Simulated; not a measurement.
# S2Ni2O2, r2SCAN: a self-consistent calculation at fixed positions

Program: an electronic-structure code (development build), plane waves with its own PAW datasets. The cell is a known structure type with other elements put in, then strained and with its atoms displaced. It was generated, and needn't be a real material.

## Input

Lengths are in Å, energies in eV and positions fractional. Keys for the starting density, mixing and convergence are left out.

```yaml
crystal:
  lattice:
    - [3.445131, -0.025476, -0.016636]
    - [-0.025476, 3.322777, -0.039652]
    - [-0.03042, -0.072507, 6.213061]
  atoms:
    - { symbol: S, position: [0.246951, 0.246904, 0.167629] }
    - { symbol: S, position: [0.73255, 0.743792, 0.823601] }
    - { symbol: Ni, position: [0.256574, 0.260907, 0.637903] }
    - { symbol: Ni, position: [0.753009, 0.732302, 0.368721] }
    - { symbol: O, position: [0.748971, 0.241107, 0.005856] }
    - { symbol: O, position: [0.243856, 0.73662, 0.004097] }
kpoints:
  mp_grid: { grid: [5, 5, 3], shift: [0.5, 0.5, 0.5] }
magnetization:
  spin_polarized: false
scf:
  occupations: { method: cold, width: 0.068 }
  lower_state_search: "off"
hamiltonian:
  pseudopotentials: { kind: paw }
  xc: r2scan
total_charge: 2
basis:
  ecutwfc: 500
```

## Result

- Free energy: -14649.8387 eV per cell, -2441.6398 eV per atom (its zero depends on the PAW datasets)
- Energy extrapolated to zero smearing: -14649.8380 eV per cell
- Valence electrons: 58
- k-points at the start of the run: 38
- Spin: not polarised

Electrons near each atom are the smooth valence density's integral over a sphere (radii in Å: S 1.32, Ni 1.38, O 0.95). The spheres may overlap, only waves up to 11 Å⁻¹ are summed, and the values aren't ionic charges.

| Atom | Electrons |
|---|---|
| S 1 | 5.17 |
| S 2 | 5.04 |
| Ni 3 | 16.84 |
| Ni 4 | 16.80 |
| O 5 | 5.54 |
| O 6 | 5.55 |

Long-wave Fourier components of the smooth valence density, as its integral over the cell times exp(-iG·r), in electrons:

| h k l | d, Å | Re | Im |
|---|---|---|---|
| 0 0 1 | 6.212 | -6.59 | 0.26 |
| 1 0 0 | 3.445 | -0.46 | 0.02 |
| 0 1 0 | 3.322 | -2.76 | -0.03 |
| 0 0 2 | 3.106 | 2.56 | -0.55 |
| 1 0 -1 | 3.025 | -15.9 | 0.37 |
| 1 0 1 | 3.000 | 16.3 | -1.44 |
| 0 1 -1 | 2.959 | -14.4 | -0.76 |
| 0 1 1 | 2.901 | 17.3 | -0.21 |
| 1 -1 0 | 2.410 | 19.5 | -0.81 |
| 1 1 0 | 2.373 | -19.2 | 0.63 |
| 1 0 -2 | 2.318 | 25.5 | 0.27 |
| 0 1 -2 | 2.296 | 25.3 | 1.45 |
| 1 0 2 | 2.295 | -24.7 | 1.47 |
| 1 -1 1 | 2.254 | -22.3 | 1.77 |

This state isn't known to be the ground state.
